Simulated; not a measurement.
# BiCdCl3, PBE: a self-consistent calculation at fixed positions

Program: an electronic-structure code (development build), plane waves with its own PAW datasets. The cell is a crystal's, with a point defect. It was generated, and needn't be a real material.

## Input

Lengths are in Å, energies in eV and positions fractional. Keys for the starting density, mixing and convergence are left out.

```yaml
crystal:
  lattice:
    - [5.096148, 0.004241, 0.001276]
    - [0.004241, 5.10612, -0.001689]
    - [0.001276, -0.001689, 5.101666]
  atoms:
    - { symbol: Bi, position: [0.033189, 0.034076, 0.010183] }
    - { symbol: Cd, position: [0.512569, 0.500085, 0.500039] }
    - { symbol: Cl, position: [0.017265, 0.470937, 0.512143] }
    - { symbol: Cl, position: [0.443277, 0.938164, 0.555882] }
    - { symbol: Cl, position: [0.477638, 0.534694, 0.960744] }
kpoints:
  mp_grid: { grid: [4, 4, 4], shift: [0.0, 0.0, 0.0] }
magnetization:
  spin_polarized: false
scf:
  occupations: { method: tetrahedron }
hamiltonian:
  pseudopotentials: { kind: paw }
  xc: pbe
basis:
  ecutwfc: 420
```

## Result

- Free energy: -23890.4905 eV per cell, -4778.0981 eV per atom (its zero depends on the PAW datasets)
- Valence electrons: 56
- k-points at the start of the run: 36
- Spin: not polarised

Electrons near each atom are the smooth valence density's integral over a sphere (radii in Å: Bi 1.40, Cd 1.40, Cl 1.28). The spheres may overlap, only waves up to 11 Å⁻¹ are summed, and the values aren't ionic charges.

| Atom | Electrons |
|---|---|
| Bi 1 | 12.52 |
| Cd 2 | 18.84 |
| Cl 3 | 6.21 |
| Cl 4 | 6.27 |
| Cl 5 | 6.24 |

Long-wave Fourier components of the smooth valence density, as its integral over the cell times exp(-iG·r), in electrons:

| h k l | d, Å | Re | Im |
|---|---|---|---|
| 0 1 0 | 5.106 | -11.5 | -0.12 |
| 0 0 1 | 5.102 | -10.8 | 2.96 |
| 1 0 0 | 5.096 | -10.9 | -4.35 |
| 0 1 -1 | 3.610 | 21.1 | -1.27 |
| 1 1 0 | 3.610 | 20.0 | -8.60 |
| 0 1 1 | 3.608 | 19.4 | -2.42 |
| 1 0 1 | 3.606 | 19.7 | -4.49 |
| 1 0 -1 | 3.605 | 18.6 | 0.94 |
| 1 -1 0 | 3.604 | 19.6 | 1.81 |
| 1 1 -1 | 2.947 | 2.13 | 0.83 |
| 1 1 1 | 2.947 | 3.43 | -0.58 |
| 1 -1 1 | 2.945 | 3.56 | 0.02 |
| 1 -1 -1 | 2.942 | 4.49 | 2.25 |
| 0 2 0 | 2.553 | 24.6 | -0.99 |

This state isn't known to be the ground state.
